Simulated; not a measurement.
# CrBeF6, PBE with spin-orbit coupling: a self-consistent calculation at fixed positions

Program: an electronic-structure code (development build), plane waves with its own PAW datasets. The cell is a known structure type with other elements put in, then strained and with its atoms displaced. It was generated, and needn't be a real material.

## Input

Lengths are in Å, energies in eV and positions fractional. Keys for the starting density, mixing and convergence are left out.

```yaml
crystal:
  lattice:
    - [2.504438, 4.280896, 0.040073]
    - [-2.429464, 4.23761, -0.072431]
    - [0.074476, -2.856019, 4.383888]
  atoms:
    - { symbol: Cr, position: [0.996202, 0.006353, 0.000722], spin: 3, spin_axis: [0.20817, 0.97307, -0.09902] }
    - { symbol: Be, position: [0.505439, 0.493583, 0.498723] }
    - { symbol: F, position: [0.21991, 0.633573, 0.772574] }
    - { symbol: F, position: [0.932443, 0.208075, 0.757868] }
    - { symbol: F, position: [0.612549, 0.952212, 0.781529] }
    - { symbol: F, position: [0.794355, 0.373764, 0.2242] }
    - { symbol: F, position: [0.068913, 0.768559, 0.21419] }
    - { symbol: F, position: [0.379772, 0.058999, 0.207334] }
kpoints:
  mp_grid: { grid: [4, 5, 4], shift: [0.5, 0.5, 0.5] }
magnetization:
  noncollinear: true
  spin_orbit: true
scf:
  occupations: { method: methfessel_paxton, width: 0.021 }
hamiltonian:
  pseudopotentials: { kind: paw_fr }
  xc: pbe
basis:
  ecutwfc: 420
```

## Result

- Free energy: -8321.7975 eV per cell, -1040.2247 eV per atom (its zero depends on the PAW datasets)
- Energy extrapolated to zero smearing: -8321.7976 eV per cell
- Valence electrons: 58
- k-points at the start of the run: 80
- Spin: spinor wavefunctions
- Total spin moment of the cell: about (1.9, 0.0, -0.6) μB

Electrons near each atom are the smooth valence density's integral over a sphere (radii in Å: Cr 1.40, Be 1.31, F 0.96). The spheres may overlap, only waves up to 11 Å⁻¹ are summed, and the values aren't ionic charges. The spin moments are the program's own, under a smooth weight round each atom that overlaps its neighbours', so an atom can show some of a neighbour's spin and they needn't add up to the total.

| Atom | Electrons | Spin moment (x, y, z), μB |
|---|---|---|
| Cr 1 | 16.38 | 1.62, 0.01, -0.51 |
| Be 2 | 1.00 | 0.02, 0.00, -0.01 |
| F 3 | 6.75 | 0.17, 0.00, -0.06 |
| F 4 | 6.71 | 0.15, 0.00, -0.05 |
| F 5 | 6.72 | 0.18, 0.00, -0.05 |
| F 6 | 6.77 | 0.22, 0.00, -0.07 |
| F 7 | 6.71 | 0.16, 0.00, -0.05 |
| F 8 | 6.73 | 0.18, 0.00, -0.06 |

Long-wave Fourier components of the smooth valence density, as its integral over the cell times exp(-iG·r), in electrons:

| h k l | d, Å | Re | Im |
|---|---|---|---|
| 0 0 1 | 4.370 | 16.8 | 0.25 |
| 1 0 0 | 4.130 | 15.0 | -0.15 |
| 1 1 -1 | 4.060 | 14.2 | -0.94 |
| 0 1 0 | 3.979 | 15.5 | -0.48 |
| 0 1 -1 | 3.629 | 12.9 | -0.85 |
| 1 1 0 | 3.558 | 12.7 | 0.03 |
| 1 0 -1 | 3.538 | 11.4 | 0.23 |
| 1 0 1 | 2.652 | 7.40 | -0.93 |
| 1 1 -2 | 2.607 | 7.86 | 0.22 |
| 0 1 1 | 2.539 | 8.82 | 1.31 |
| 2 1 -1 | 2.479 | -4.99 | 0.58 |
| 1 -1 0 | 2.465 | -7.22 | 0.60 |
| 1 2 -1 | 2.442 | -4.46 | -0.38 |
| 0 1 -2 | 2.273 | 5.05 | 0.49 |

This state isn't known to be the ground state.
